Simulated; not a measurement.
# Sn5Hf5Pd5, RPBE: a self-consistent calculation at fixed positions

Program: an electronic-structure code (development build), plane waves with its own PAW datasets. The cell is a slab in vacuum. It was generated, and needn't be a real material.

## Input

Lengths are in Å, energies in eV and positions fractional. Keys for the starting density, mixing and convergence are left out.

```yaml
crystal:
  lattice:
    - [4.424619, 0.0, 0.0]
    - [2.195396, 3.824852, 0.0]
    - [0.0, 0.0, 33.94656022]
  atoms:
    - { symbol: Sn, position: [0.605976, 0.628946, 0.27663123] }
    - { symbol: Sn, position: [0.947148, 0.993317, 0.38009922] }
    - { symbol: Sn, position: [0.304333, 0.283075, 0.48579165] }
    - { symbol: Sn, position: [0.62962, 0.616584, 0.59818576] }
    - { symbol: Sn, position: [0.950173, 0.961435, 0.69922341] }
    - { symbol: Hf, position: [0.283473, 0.292305, 0.3274123] }
    - { symbol: Hf, position: [0.627834, 0.615497, 0.43413588] }
    - { symbol: Hf, position: [0.95768, 0.960378, 0.54064058] }
    - { symbol: Hf, position: [0.308309, 0.28128, 0.65040655] }
    - { symbol: Hf, position: [0.624871, 0.634208, 0.74960644] }
    - { symbol: Pd, position: [0.326726, 0.269474, 0.25039356] }
    - { symbol: Pd, position: [0.625683, 0.692686, 0.35733034] }
    - { symbol: Pd, position: [0.92316, 0.966156, 0.46018304] }
    - { symbol: Pd, position: [0.260373, 0.281748, 0.5673841] }
    - { symbol: Pd, position: [0.63123, 0.583585, 0.67320542] }
kpoints:
  mp_grid: { grid: [5, 5, 1], shift: [0.0, 0.5, 0.0] }
magnetization:
  spin_polarized: false
scf:
  occupations: { method: fermi_dirac }
  lower_state_search: "off"
hamiltonian:
  pseudopotentials: { kind: paw }
  xc: rpbe
efield:
  axis: 3
  dipole_correction: true
basis:
  ecutwfc: 420
```

## Result

- Free energy: -143738.9574 eV per cell, -9582.5972 eV per atom (its zero depends on the PAW datasets)
- Energy extrapolated to zero smearing: -143738.8497 eV per cell
- Valence electrons: 290
- k-points at the start of the run: 13
- Spin: not polarised

Electrons near each atom are the smooth valence density's integral over a sphere (radii in Å: Sn 1.40, Hf 1.40, Pd 1.40). The spheres may overlap, only waves up to 11 Å⁻¹ are summed, and the values aren't ionic charges.

| Atom | Electrons |
|---|---|
| Sn 1 | 12.37 |
| Sn 2 | 12.55 |
| Sn 3 | 12.52 |
| Sn 4 | 12.50 |
| Sn 5 | 12.52 |
| Hf 6 | 24.01 |
| Hf 7 | 24.02 |
| Hf 8 | 23.93 |
| Hf 9 | 24.04 |
| Hf 10 | 23.68 |
| Pd 11 | 17.29 |
| Pd 12 | 17.78 |
| Pd 13 | 17.74 |
| Pd 14 | 17.64 |
| Pd 15 | 17.87 |

Long-wave Fourier components of the smooth valence density, as its integral over the cell times exp(-iG·r), in electrons:

| h k l | d, Å | Re | Im |
|---|---|---|---|
| 0 0 1 | 33.947 | -171 | 3.77 |
| 0 0 2 | 16.973 | -17.9 | 0.59 |
| 0 0 3 | 11.316 | 54.7 | -5.62 |
| 0 0 4 | 8.487 | 12.4 | 3.93 |
| 0 0 5 | 6.789 | -26.0 | -0.45 |
| 0 0 6 | 5.658 | -6.24 | -0.76 |
| 0 0 7 | 4.849 | 7.69 | 1.77 |
| 0 0 8 | 4.243 | -11.5 | 0.73 |
| 1 0 0 | 3.837 | -32.9 | 5.94 |
| 0 1 0 | 3.825 | -22.1 | -3.55 |
| 1 1 0 | 3.823 | -23.8 | -21.3 |
| 1 0 1 | 3.813 | -17.3 | -0.47 |
| 1 0 -1 | 3.813 | 17.3 | -6.63 |
| 0 1 1 | 3.801 | -17.9 | -1.54 |

This state isn't known to be the ground state.
